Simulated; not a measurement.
# HoFe5, PBE +U: a self-consistent calculation at fixed positions

Program: an electronic-structure code (development build), plane waves with its own PAW datasets. The cell matches entry 1524974 of the Crystallography Open Database, at 1.015 times its volume per atom.

## Input

Lengths are in Å, energies in eV and positions fractional. Keys for the starting density, mixing and convergence are left out.

```yaml
crystal:
  lattice:
    - [4.88396834, 0.0, 0.0]
    - [-2.44198417, 4.22963718, 0.0]
    - [0.0, 0.0, 4.12022021]
  atoms:
    - { symbol: Ho, position: [0.0, 0.0, 0.0], spin: 4.0 }
    - { symbol: Fe, position: [0.3333, 0.6667, 0.0], spin: -4.0 }
    - { symbol: Fe, position: [0.6666, 0.3333, 0.0], spin: 4.0 }
    - { symbol: Fe, position: [0.5, 0.0, 0.5], spin: -4.0 }
    - { symbol: Fe, position: [0.5, 0.5, 0.5], spin: 4.0 }
    - { symbol: Fe, position: [0.0, 0.5, 0.5], spin: -4.0 }
kpoints:
  mp_grid: { grid: [4, 4, 5], shift: [0.0, 0.0, 0.5] }
magnetization:
  spin_polarized: true
scf:
  occupations: { method: fermi_dirac }
hamiltonian:
  pseudopotentials: { kind: paw }
  xc: pbe
  hubbard:
    projectors: all-electron-ortho-atomic
    sites: [{ species: Fe, l: d, u_eff: 2.4 }]
basis:
  ecutwfc: 420
```

## Result

- Free energy: -33712.9802 eV per cell, -5618.8300 eV per atom (its zero depends on the PAW datasets)
- Energy extrapolated to zero smearing: -33712.8840 eV per cell
- Valence electrons: 101
- k-points at the start of the run: 42 (the crystal's symmetry wasn't imposed)
- Spin: collinear
- Total spin moment of the cell: about -16.1 μB

Electrons near each atom are the smooth valence density's integral over a sphere (radii in Å: Ho 1.40, Fe 1.40). The spheres may overlap, only waves up to 11 Å⁻¹ are summed, and the values aren't ionic charges. The spin moments are the program's own, from other spheres that don't overlap.

| Atom | Electrons | Spin moment, μB |
|---|---|---|
| Ho 1 | 18.99 | -3.50 |
| Fe 2 | 15.91 | -2.64 |
| Fe 3 | 15.91 | -2.64 |
| Fe 4 | 15.97 | -2.69 |
| Fe 5 | 15.97 | -2.69 |
| Fe 6 | 15.97 | -2.69 |

Long-wave Fourier components of the smooth valence density, as its integral over the cell times exp(-iG·r), in electrons:

| h k l | d, Å | Re | Im |
|---|---|---|---|
| 1 0 0 | 4.230 | -10.4 | 0.00 |
| 1 -1 0 | 4.230 | -10.4 | 0.00 |
| 0 1 0 | 4.230 | -10.4 | 0.00 |
| 0 0 1 | 4.120 | 2.95 | 0.00 |
| 1 0 1 | 2.951 | 13.4 | 0.00 |
| 1 0 -1 | 2.951 | 13.4 | 0.00 |
| 1 -1 1 | 2.951 | 13.4 | 0.00 |
| 1 -1 -1 | 2.951 | 13.4 | 0.00 |
| 0 1 1 | 2.951 | 13.4 | 0.00 |
| 0 1 -1 | 2.951 | 13.4 | 0.00 |
| 2 -1 0 | 2.442 | 21.5 | 0.01 |
| 1 1 0 | 2.442 | 21.5 | 0.01 |
| 1 -2 0 | 2.442 | 21.5 | 0.01 |
| 2 0 0 | 2.115 | 27.5 | -0.01 |

This state isn't known to be the ground state. An open f shell has many self-consistent states, and a run often ends in a higher one.
